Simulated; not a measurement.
# Ta2O5, Hartree-Fock: a self-consistent calculation at fixed positions

Program: an electronic-structure code (development build), plane waves with its own PAW datasets. The cell is strained, with displaced atoms. It was generated, and needn't be a real material.

## Input

Lengths are in Å, energies in eV and positions fractional. Keys for the starting density, mixing and convergence are left out.

```yaml
crystal:
  lattice:
    - [2.55781979, 2.23002873, 0.02717947]
    - [2.62820013, -2.30828868, -0.02386049]
    - [1.81097947, -0.08777893, -5.43186997]
  atoms:
    - { symbol: Ta, position: [0.22696645, 0.20817833, 0.73681684] }
    - { symbol: Ta, position: [0.8111327, 0.77662831, 0.26703802] }
    - { symbol: O, position: [0.36019617, 0.01843085, 0.07967557] }
    - { symbol: O, position: [0.97252835, 0.64988505, 0.91733228] }
    - { symbol: O, position: [0.79020439, 0.41501955, 0.67187145] }
    - { symbol: O, position: [0.61880003, 0.19205488, 0.31062134] }
    - { symbol: O, position: [0.22462406, 0.78837754, 0.48327498] }
kpoints:
  mp_grid: { grid: [4, 4, 2], shift: [0, 0, 0] }
magnetization:
  spin_polarized: false
scf:
  occupations: { method: gaussian, width: 0.2829 }
hamiltonian:
  pseudopotentials: { kind: paw }
  xc: hf
basis:
  ecutwfc: 420
```

## Result

The hybrid ran on the mesh above. Its free energy and density were then corrected to a 6×5×4 mesh, by adding the change that a PBE run showed between the two meshes.

- Free energy: -22406.8787 eV per cell, -3200.9827 eV per atom (its zero depends on the PAW datasets)
- Valence electrons: 56
- k-points at the start of the run: 20
- Spin: not polarised

Electrons near each atom are the smooth valence density's integral over a sphere (radii in Å: Ta 1.40, O 0.95). The spheres may overlap, only waves up to 11 Å⁻¹ are summed, and the values aren't ionic charges.

| Atom | Electrons |
|---|---|
| Ta 1 | 12.10 |
| Ta 2 | 12.61 |
| O 3 | 6.04 |
| O 4 | 5.98 |
| O 5 | 6.29 |
| O 6 | 6.36 |
| O 7 | 6.07 |

Long-wave Fourier components of the smooth valence density, as its integral over the cell times exp(-iG·r), in electrons:

| h k l | d, Å | Re | Im |
|---|---|---|---|
| 0 0 1 | 5.432 | -2.25 | -0.79 |
| 0 1 0 | 3.372 | 3.72 | 1.36 |
| 1 0 0 | 3.299 | 3.76 | -0.18 |
| 0 1 1 | 3.220 | 11.0 | -7.55 |
| 1 0 1 | 3.101 | 9.71 | 5.06 |
| 0 0 2 | 2.716 | -7.68 | 0.67 |
| 0 1 -1 | 2.606 | -5.71 | 8.27 |
| 1 0 -1 | 2.603 | -6.06 | -7.06 |
| 1 1 1 | 2.565 | -0.73 | -0.57 |
| 1 1 0 | 2.460 | -7.71 | 0.21 |
| 0 1 2 | 2.406 | -4.22 | 7.65 |
| 1 0 2 | 2.332 | -2.42 | -5.86 |
| 1 -1 0 | 2.268 | -4.45 | -13.5 |
| 1 1 2 | 2.201 | -3.63 | -0.71 |

This state isn't known to be the ground state.
